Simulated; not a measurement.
# Bi4Cl4Se4, PBE with spin-orbit coupling: a self-consistent calculation at fixed positions

Program: an electronic-structure code (development build), plane waves with its own PAW datasets. The cell is a known structure type with other elements put in, then strained and with its atoms displaced. It was generated, and needn't be a real material.

## Input

Lengths are in Å, energies in eV and positions fractional. Keys for the starting density, mixing and convergence are left out.

```yaml
crystal:
  lattice:
    - [7.839042, -0.000848, -0.024847]
    - [-0.001087, 10.043497, 0.009671]
    - [-0.012908, 0.00392, 4.074761]
  atoms:
    - { symbol: Bi, position: [0.14508, 0.128584, 0.2964] }
    - { symbol: Bi, position: [0.847224, 0.844293, 0.750606] }
    - { symbol: Bi, position: [0.637518, 0.362035, 0.216587] }
    - { symbol: Bi, position: [0.362768, 0.627344, 0.719468] }
    - { symbol: Cl, position: [0.510832, 0.75931, 0.261621] }
    - { symbol: Cl, position: [0.505001, 0.239354, 0.767528] }
    - { symbol: Cl, position: [0.991562, 0.695455, 0.233454] }
    - { symbol: Cl, position: [0.009317, 0.304738, 0.723505] }
    - { symbol: Se, position: [0.755028, 0.035497, 0.284989] }
    - { symbol: Se, position: [0.250654, 0.957999, 0.692618] }
    - { symbol: Se, position: [0.241948, 0.444237, 0.239348] }
    - { symbol: Se, position: [0.717873, 0.550518, 0.820051] }
kpoints:
  mp_grid: { grid: [3, 2, 5], shift: [0.0, 0.5, 0.5] }
magnetization:
  noncollinear: true
  spin_orbit: true
scf:
  occupations: { method: fermi_dirac, width: 0.0123 }
hamiltonian:
  pseudopotentials: { kind: paw_fr }
  xc: pbe
basis:
  ecutwfc: 420
```

## Result

- Free energy: -75951.8397 eV per cell, -6329.3200 eV per atom (its zero depends on the PAW datasets)
- Energy extrapolated to zero smearing: -75951.8397 eV per cell
- Valence electrons: 152
- k-points at the start of the run: 15
- Spin: spinor wavefunctions, with every site's spin moment under 0.01 μB

Electrons near each atom are the smooth valence density's integral over a sphere (radii in Å: Bi 1.40, Cl 1.28, Se 1.40). The spheres may overlap, only waves up to 11 Å⁻¹ are summed, and the values aren't ionic charges.

| Atom | Electrons |
|---|---|
| Bi 1 | 12.74 |
| Bi 2 | 12.63 |
| Bi 3 | 12.79 |
| Bi 4 | 12.70 |
| Cl 5 | 6.25 |
| Cl 6 | 6.29 |
| Cl 7 | 6.21 |
| Cl 8 | 6.19 |
| Se 9 | 14.86 |
| Se 10 | 14.98 |
| Se 11 | 14.85 |
| Se 12 | 15.00 |

Long-wave Fourier components of the smooth valence density, as the integral over the cell of the density times exp(-iG·r), in electrons:

| h k l | d, Å | Re | Im |
|---|---|---|---|
| 0 1 0 | 10.043 | -4.14 | 0.98 |
| 1 0 0 | 7.839 | -3.32 | 0.67 |
| 1 -1 0 | 6.180 | 22.6 | 0.20 |
| 1 1 0 | 6.179 | 13.1 | -0.89 |
| 0 2 0 | 5.022 | 19.5 | 0.64 |
| 1 -2 0 | 4.229 | 2.93 | -4.63 |
| 1 2 0 | 4.228 | -3.79 | -2.44 |
| 0 0 1 | 4.075 | -3.84 | -1.32 |
| 2 0 0 | 3.920 | -39.4 | -6.55 |
| 0 1 1 | 3.778 | -38.6 | -0.78 |
| 0 1 -1 | 3.773 | 9.90 | 1.42 |
| 2 -1 0 | 3.651 | 21.5 | 5.39 |
| 2 1 0 | 3.651 | -32.4 | 3.93 |
| 1 0 -1 | 3.625 | -3.46 | 14.3 |

This state isn't known to be the ground state.
